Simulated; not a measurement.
# V4W, PBE +U with spin-orbit coupling: a self-consistent calculation at fixed positions

Program: an electronic-structure code (development build), plane waves with its own PAW datasets. The cell is a known structure type with other elements put in, at an estimated volume. It was generated, and needn't be a real material.

## Input

Lengths are in Å, energies in eV and positions fractional. Keys for the starting density, mixing and convergence are left out.

```yaml
crystal:
  lattice:
    - [0.0, 0.0, 3.74891]
    - [3.022974, -3.022974, 1.874455]
    - [3.022974, 3.022974, -1.874455]
  atoms:
    - { symbol: V, position: [0.4, 0.8, 0.6], spin: 2, spin_axis: [0.88511, -0.06955, -0.46015] }
    - { symbol: V, position: [0.2, 0.4, 0.8], spin: 2, spin_axis: [0.88511, -0.06955, -0.46015] }
    - { symbol: V, position: [0.6, 0.2, 0.4], spin: 2, spin_axis: [0.88511, -0.06955, -0.46015] }
    - { symbol: V, position: [0.8, 0.6, 0.2], spin: 2, spin_axis: [0.88511, -0.06955, -0.46015] }
    - { symbol: W, position: [0.0, 0.0, 0.0], spin: 1, spin_axis: [0.88511, -0.06955, -0.46015] }
kpoints:
  mp_grid: { grid: [6, 4, 4], shift: [0.5, 0.5, 0.5] }
magnetization:
  noncollinear: true
  spin_orbit: true
scf:
  occupations: { method: fermi_dirac }
hamiltonian:
  pseudopotentials: { kind: paw_fr }
  xc: pbe
  hubbard:
    projectors: all-electron-ortho-atomic
    sites: [{ species: V, l: d, u: 4.88, j: 0.51 }]
basis:
  ecutwfc: 420
```

## Result

- Free energy: -22041.2996 eV per cell, -4408.2599 eV per atom (its zero depends on the PAW datasets)
- Energy extrapolated to zero smearing: -22041.2353 eV per cell
- Valence electrons: 66
- k-points at the start of the run: 96 (the crystal's symmetry wasn't imposed)
- Spin: spinor wavefunctions
- Total spin moment of the cell: about (0.0, 0.0, 0.0) μB

Electrons near each atom are the smooth valence density's integral over a sphere (radii in Å: V 1.40, W 1.40). The spheres may overlap, only waves up to 11 Å⁻¹ are summed, and the values aren't ionic charges. The spin moments are the program's own, under a smooth weight round each atom that overlaps its neighbours', so an atom can show some of a neighbour's spin and they needn't add up to the total.

| Atom | Electrons | Spin moment (x, y, z), μB |
|---|---|---|
| V 1 | 12.57 | -1.79, 1.10, -0.17 |
| V 2 | 12.57 | 1.12, 1.78, 0.07 |
| V 3 | 12.57 | 1.79, -1.10, 0.17 |
| V 4 | 12.57 | -1.12, -1.78, -0.07 |
| W 5 | 12.83 | 0.00, 0.00, 0.00 |

Eigenvalues of the Hubbard occupation matrices (spin and orbital together):

- V 1 3d: 0.07 0.09 0.10 0.12 0.16 0.30 0.58 0.81 0.84 0.85
- V 2 3d: 0.07 0.09 0.10 0.12 0.16 0.30 0.58 0.81 0.84 0.85
- V 3 3d: 0.07 0.09 0.10 0.12 0.16 0.30 0.58 0.81 0.84 0.85
- V 4 3d: 0.07 0.09 0.10 0.12 0.16 0.30 0.58 0.81 0.84 0.85

Long-wave Fourier components of the smooth valence density, as its integral over the cell times exp(-iG·r), in electrons:

| h k l | d, Å | Re | Im |
|---|---|---|---|
| 0 0 1 | 4.275 | -0.19 | 0.00 |
| 0 1 0 | 4.275 | -0.19 | 0.00 |
| 1 0 0 | 3.186 | -0.82 | 0.00 |
| 1 0 -1 | 3.186 | -0.82 | 0.00 |
| 1 1 0 | 3.186 | -0.82 | 0.00 |
| 1 1 -1 | 3.186 | -0.82 | 0.00 |
| 0 1 1 | 3.023 | -1.05 | 0.00 |
| 0 1 -1 | 3.023 | -1.04 | 0.00 |
| 1 0 1 | 2.193 | 30.0 | 0.00 |
| 1 0 -2 | 2.193 | -1.68 | 0.00 |
| 1 1 1 | 2.193 | -1.68 | 0.00 |
| 1 1 -2 | 2.193 | 30.0 | 0.00 |
| 1 2 0 | 2.193 | 30.0 | 0.00 |
| 1 2 -1 | 2.193 | -1.68 | 0.00 |

This state isn't known to be the ground state.
